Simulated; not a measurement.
# Cu3GaSe3, a composed functional: a self-consistent calculation at fixed positions

Program: an electronic-structure code (development build), plane waves with its own PAW datasets. The cell is a crystal's, with a point defect. It was generated, and needn't be a real material.

## Input

Lengths are in Å, energies in eV and positions fractional. Keys for the starting density, mixing and convergence are left out.

```yaml
crystal:
  lattice:
    - [5.605445, 0.090334, 0.057143]
    - [0.090334, 5.655069, 0.135273]
    - [0.057143, 0.135273, 5.237685]
  atoms:
    - { symbol: Cu, position: [0.004194, 0.495498, 0.504185] }
    - { symbol: Cu, position: [0.486122, 0.009284, 0.489964] }
    - { symbol: Cu, position: [0.501062, 0.482526, 0.002063] }
    - { symbol: Ga, position: [0.499294, 0.499504, 0.493159] }
    - { symbol: Se, position: [0.254146, 0.250609, 0.257928] }
    - { symbol: Se, position: [0.255841, 0.734676, 0.74421] }
    - { symbol: Se, position: [0.735103, 0.749329, 0.257076] }
kpoints:
  mp_grid: { grid: [3, 3, 4], shift: [0.0, 0.0, 0.0] }
magnetization:
  spin_polarized: false
scf:
  occupations: { method: fermi_dirac, width: 0.0957 }
  lower_state_search: "off"
hamiltonian:
  pseudopotentials: { kind: paw }
  xc: { exchange: b88, correlation: pbe }
total_charge: 1
basis:
  ecutwfc: 420
```

## Result

- Free energy: -40141.6203 eV per cell, -5734.5172 eV per atom (its zero depends on the PAW datasets)
- Energy extrapolated to zero smearing: -40141.5548 eV per cell
- Valence electrons: 117
- k-points at the start of the run: 19
- Spin: not polarised

Electrons near each atom are the smooth valence density's integral over a sphere (radii in Å: Cu 1.40, Ga 1.40, Se 1.40). The spheres may overlap, only waves up to 11 Å⁻¹ are summed, and the values aren't ionic charges.

| Atom | Electrons |
|---|---|
| Cu 1 | 18.47 |
| Cu 2 | 18.62 |
| Cu 3 | 18.59 |
| Ga 4 | 12.35 |
| Se 5 | 15.22 |
| Se 6 | 15.10 |
| Se 7 | 15.12 |

Long-wave Fourier components of the smooth valence density, as its integral over the cell times exp(-iG·r), in electrons:

| h k l | d, Å | Re | Im |
|---|---|---|---|
| 0 1 0 | 5.648 | -30.2 | 10.7 |
| 1 0 0 | 5.602 | -30.9 | -16.1 |
| 0 0 1 | 5.232 | -30.1 | -15.2 |
| 1 1 0 | 4.041 | -18.6 | 1.16 |
| 0 1 1 | 3.936 | -18.2 | -2.61 |
| 1 -1 0 | 3.917 | 6.94 | -0.77 |
| 1 0 1 | 3.862 | 6.53 | 5.58 |
| 1 0 -1 | 3.786 | -18.0 | -0.62 |
| 0 1 -1 | 3.747 | 6.73 | 1.12 |
| 1 1 1 | 3.278 | 34.9 | 36.2 |
| 1 -1 -1 | 3.166 | 35.3 | 33.0 |
| 1 1 -1 | 3.124 | 37.1 | -31.3 |
| 1 -1 1 | 3.106 | 33.1 | -33.5 |
| 0 2 0 | 2.824 | 19.6 | 0.08 |

This state isn't known to be the ground state.
